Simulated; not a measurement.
# Ru2O8Li6S, PBE: a self-consistent calculation at fixed positions

Program: an electronic-structure code (development build), plane waves with its own PAW datasets. The cell is a crystal's, with a point defect. It was generated, and needn't be a real material.

## Input

Lengths are in Å, energies in eV and positions fractional. Keys for the starting density, mixing and convergence are left out.

```yaml
crystal:
  lattice:
    - [5.474944, -0.1088, 0.036178]
    - [-0.12475, 5.945464, -0.051231]
    - [-1.842174, -0.004695, 4.986908]
  atoms:
    - { symbol: Ru, position: [0.256858, 0.84977, 0.010197] }
    - { symbol: Ru, position: [0.75909, 0.132114, 0.01044] }
    - { symbol: O, position: [0.019164, 0.61425, 0.77268] }
    - { symbol: O, position: [0.501855, 0.615277, 0.266616] }
    - { symbol: O, position: [0.978992, 0.387528, 0.26478] }
    - { symbol: O, position: [0.51984, 0.37221, 0.756791] }
    - { symbol: O, position: [0.485425, 0.131104, 0.220425] }
    - { symbol: O, position: [0.010467, 0.102713, 0.764968] }
    - { symbol: O, position: [0.514734, 0.866352, 0.77677] }
    - { symbol: O, position: [0.020603, 0.875972, 0.241838] }
    - { symbol: Li, position: [0.749476, 0.58732, 0.017326] }
    - { symbol: Li, position: [0.245124, 0.421379, 0.999771] }
    - { symbol: Li, position: [0.733021, 0.799133, 0.489368] }
    - { symbol: Li, position: [0.255405, 0.174915, 0.504441] }
    - { symbol: Li, position: [0.753782, 0.445523, 0.520376] }
    - { symbol: Li, position: [0.240452, 0.539712, 0.477939] }
    - { symbol: S, position: [0.754506, 0.147366, 0.421718] }
kpoints:
  mp_grid: { grid: [4, 3, 4], shift: [0.5, 0.5, 0.5] }
magnetization:
  spin_polarized: false
scf:
  occupations: { method: fermi_dirac }
  lower_state_search: "off"
hamiltonian:
  pseudopotentials: { kind: paw }
  xc: pbe
basis:
  ecutwfc: 420
```

## Result

- Free energy: -18424.7678 eV per cell, -1083.8099 eV per atom (its zero depends on the PAW datasets)
- Energy extrapolated to zero smearing: -18424.5571 eV per cell
- Valence electrons: 104
- k-points at the start of the run: 24
- Spin: not polarised

Electrons near each atom are the smooth valence density's integral over a sphere (radii in Å: Ru 1.40, O 0.95, Li 1.40, S 1.32). The spheres may overlap, only waves up to 11 Å⁻¹ are summed, and the values aren't ionic charges.

| Atom | Electrons |
|---|---|
| Ru 1 | 15.13 |
| Ru 2 | 15.29 |
| O 3 | 5.64 |
| O 4 | 5.66 |
| O 5 | 5.67 |
| O 6 | 5.60 |
| O 7 | 5.95 |
| O 8 | 5.60 |
| O 9 | 5.53 |
| O 10 | 5.54 |
| Li 11 | 3.48 |
| Li 12 | 3.59 |
| Li 13 | 3.95 |
| Li 14 | 3.19 |
| Li 15 | 4.55 |
| Li 16 | 3.79 |
| S 17 | 6.92 |

Long-wave Fourier components of the smooth valence density, as its integral over the cell times exp(-iG·r), in electrons:

| h k l | d, Å | Re | Im |
|---|---|---|---|
| 0 1 0 | 5.941 | 12.0 | -2.22 |
| 1 0 0 | 5.144 | 0.19 | 4.23 |
| 0 0 1 | 4.998 | 19.9 | -4.01 |
| 1 0 -1 | 4.414 | -1.44 | -3.47 |
| 1 -1 0 | 3.977 | -16.3 | 2.15 |
| 0 1 -1 | 3.857 | 14.1 | 4.51 |
| 1 1 0 | 3.807 | 16.8 | 1.14 |
| 0 1 1 | 3.794 | 11.9 | 2.52 |
| 1 -1 -1 | 3.583 | -15.7 | -3.25 |
| 1 1 -1 | 3.505 | 13.9 | 2.38 |
| 1 0 1 | 3.096 | 0.55 | -2.76 |
| 0 2 0 | 2.971 | 0.12 | -2.59 |
| 1 -1 1 | 2.788 | -13.2 | 1.35 |
| 1 1 1 | 2.705 | 11.5 | -1.09 |

This state isn't known to be the ground state.
